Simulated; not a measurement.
# Ti2O4, a composed functional: a self-consistent calculation at fixed positions

Program: an electronic-structure code (development build), plane waves with its own PAW datasets. The cell matches entry 1530151 of the Crystallography Open Database, at 1.000 times its volume per atom.

## Input

Lengths are in Å, energies in eV and positions fractional. Keys for the starting density, mixing and convergence are left out.

```yaml
crystal:
  lattice:
    - [-1.89, 1.89, 4.755]
    - [1.89, -1.89, 4.755]
    - [1.89, 1.89, -4.755]
  atoms:
    - { symbol: Ti, position: [0.0, 0.0, 0.0], spin: 1.0 }
    - { symbol: Ti, position: [0.75, 0.25, 0.5], spin: 1.0 }
    - { symbol: O, position: [0.1775, 0.1775, 0.0] }
    - { symbol: O, position: [0.9275, 0.4275, 0.5] }
    - { symbol: O, position: [0.5725, 0.0725, 0.5] }
    - { symbol: O, position: [0.8225, 0.8225, 0.0] }
kpoints:
  mp_grid: { grid: [3, 3, 4], shift: [0, 0, 0] }
magnetization:
  spin_polarized: true
scf:
  occupations: { method: gaussian, width: 0.0385 }
hamiltonian:
  pseudopotentials: { kind: paw }
  xc: { exchange: pbesol, correlation: pbesol, exx: { coeff: 0.405 } }
basis:
  ecutwfc: 420
```

## Result

The hybrid ran on the mesh above. Its free energy and density were then corrected to a 5×5×7 mesh, by adding the change that a PBEsol run showed between the two meshes.

- Free energy: -7231.5470 eV per cell, -1205.2578 eV per atom (its zero depends on the PAW datasets)
- Valence electrons: 48
- k-points at the start of the run: 14
- Spin: collinear, with every site's spin moment under 0.01 μB

Electrons near each atom are the smooth valence density's integral over a sphere (radii in Å: Ti 1.40, O 0.95). The spheres may overlap, only waves up to 11 Å⁻¹ are summed, and the values aren't ionic charges.

| Atom | Electrons |
|---|---|
| Ti 1 | 12.94 |
| Ti 2 | 12.94 |
| O 3 | 5.98 |
| O 4 | 5.98 |
| O 5 | 5.98 |
| O 6 | 5.98 |

Long-wave Fourier components of the smooth valence density, as its integral over the cell times exp(-iG·r), in electrons:

| h k l | d, Å | Re | Im |
|---|---|---|---|
| 1 0 -1 | 3.513 | 12.3 | -12.3 |
| 0 1 0 | 3.513 | 12.3 | -12.3 |
| 0 1 -1 | 3.513 | 12.3 | 12.3 |
| 1 0 0 | 3.513 | 12.3 | 12.3 |
| 2 1 -2 | 2.429 | -1.77 | -1.77 |
| 1 2 -2 | 2.429 | -1.77 | 1.77 |
| 1 2 -1 | 2.429 | -1.77 | -1.77 |
| 2 1 -1 | 2.429 | -1.77 | 1.77 |
| 2 2 -2 | 2.377 | 7.54 | 0.00 |
| 2 0 -1 | 2.330 | 2.25 | 0.00 |
| 0 2 -1 | 2.330 | 2.25 | 0.00 |
| 1 1 0 | 2.330 | 2.25 | 0.00 |
| 1 1 -2 | 2.330 | 2.25 | 0.00 |
| 1 -1 1 | 1.890 | 20.4 | 0.00 |

This state isn't known to be the ground state.
